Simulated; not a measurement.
# Be2KSe6, a composed functional: a self-consistent calculation at fixed positions

Program: an electronic-structure code (development build), plane waves with its own PAW datasets. The cell is a known structure type with other elements put in, then strained and with its atoms displaced. It was generated, and needn't be a real material.

## Input

Lengths are in Å, energies in eV and positions fractional. Keys for the starting density, mixing and convergence are left out.

```yaml
crystal:
  lattice:
    - [-0.089115, 5.342025, -0.032692]
    - [3.863713, -0.065076, -0.101733]
    - [2.159051, 2.702246, -10.834313]
  atoms:
    - { symbol: Be, position: [0.302137, 0.830611, 0.358101] }
    - { symbol: Be, position: [0.690072, 0.178761, 0.647858] }
    - { symbol: K, position: [0.017837, 0.01465, 0.990212] }
    - { symbol: Se, position: [0.232101, 0.244725, 0.539687] }
    - { symbol: Se, position: [0.750191, 0.767371, 0.448459] }
    - { symbol: Se, position: [0.638541, 0.397415, 0.206443] }
    - { symbol: Se, position: [0.150947, 0.38847, 0.212817] }
    - { symbol: Se, position: [0.354225, 0.587588, 0.791752] }
    - { symbol: Se, position: [0.851055, 0.591403, 0.789265] }
kpoints:
  mp_grid: { grid: [4, 5, 2], shift: [0.5, 0.0, 0.5] }
magnetization:
  spin_polarized: false
scf:
  occupations: { method: fermi_dirac, width: 0.0483 }
  lower_state_search: "off"
hamiltonian:
  pseudopotentials: { kind: paw }
  xc: { exchange: pbe, correlation: none }
basis:
  ecutwfc: 420
```

## Result

- Free energy: -34236.7623 eV per cell, -3804.0847 eV per atom (its zero depends on the PAW datasets)
- Energy extrapolated to zero smearing: -34236.7376 eV per cell
- Valence electrons: 109
- k-points at the start of the run: 20
- Spin: not polarised

Electrons near each atom are the smooth valence density's integral over a sphere (radii in Å: Be 1.31, K 1.40, Se 1.40). The spheres may overlap, only waves up to 11 Å⁻¹ are summed, and the values aren't ionic charges.

| Atom | Electrons |
|---|---|
| Be 1 | 1.17 |
| Be 2 | 1.11 |
| K 3 | 7.88 |
| Se 4 | 14.72 |
| Se 5 | 14.69 |
| Se 6 | 14.84 |
| Se 7 | 14.85 |
| Se 8 | 14.88 |
| Se 9 | 14.86 |

Long-wave Fourier components of the smooth valence density, as its integral over the cell times exp(-iG·r), in electrons:

| h k l | d, Å | Re | Im |
|---|---|---|---|
| 0 0 1 | 10.755 | -7.83 | -0.54 |
| 0 0 2 | 5.378 | -18.7 | 2.71 |
| 1 0 1 | 5.198 | 10.4 | 0.94 |
| 1 0 0 | 5.166 | 6.70 | -1.24 |
| 1 0 2 | 4.310 | -3.33 | -0.34 |
| 1 0 -1 | 4.255 | -0.53 | -1.58 |
| 0 1 1 | 3.832 | -25.9 | -2.32 |
| 0 1 0 | 3.764 | -31.7 | -2.84 |
| 0 0 3 | 3.585 | -41.8 | -0.76 |
| 0 1 2 | 3.474 | 13.4 | 0.92 |
| 1 0 3 | 3.372 | 24.2 | 3.01 |
| 1 0 -2 | 3.328 | 17.8 | -1.59 |
| 0 1 -1 | 3.326 | 12.6 | 0.71 |
| 1 -1 0 | 3.179 | 28.8 | 1.89 |

This state isn't known to be the ground state.
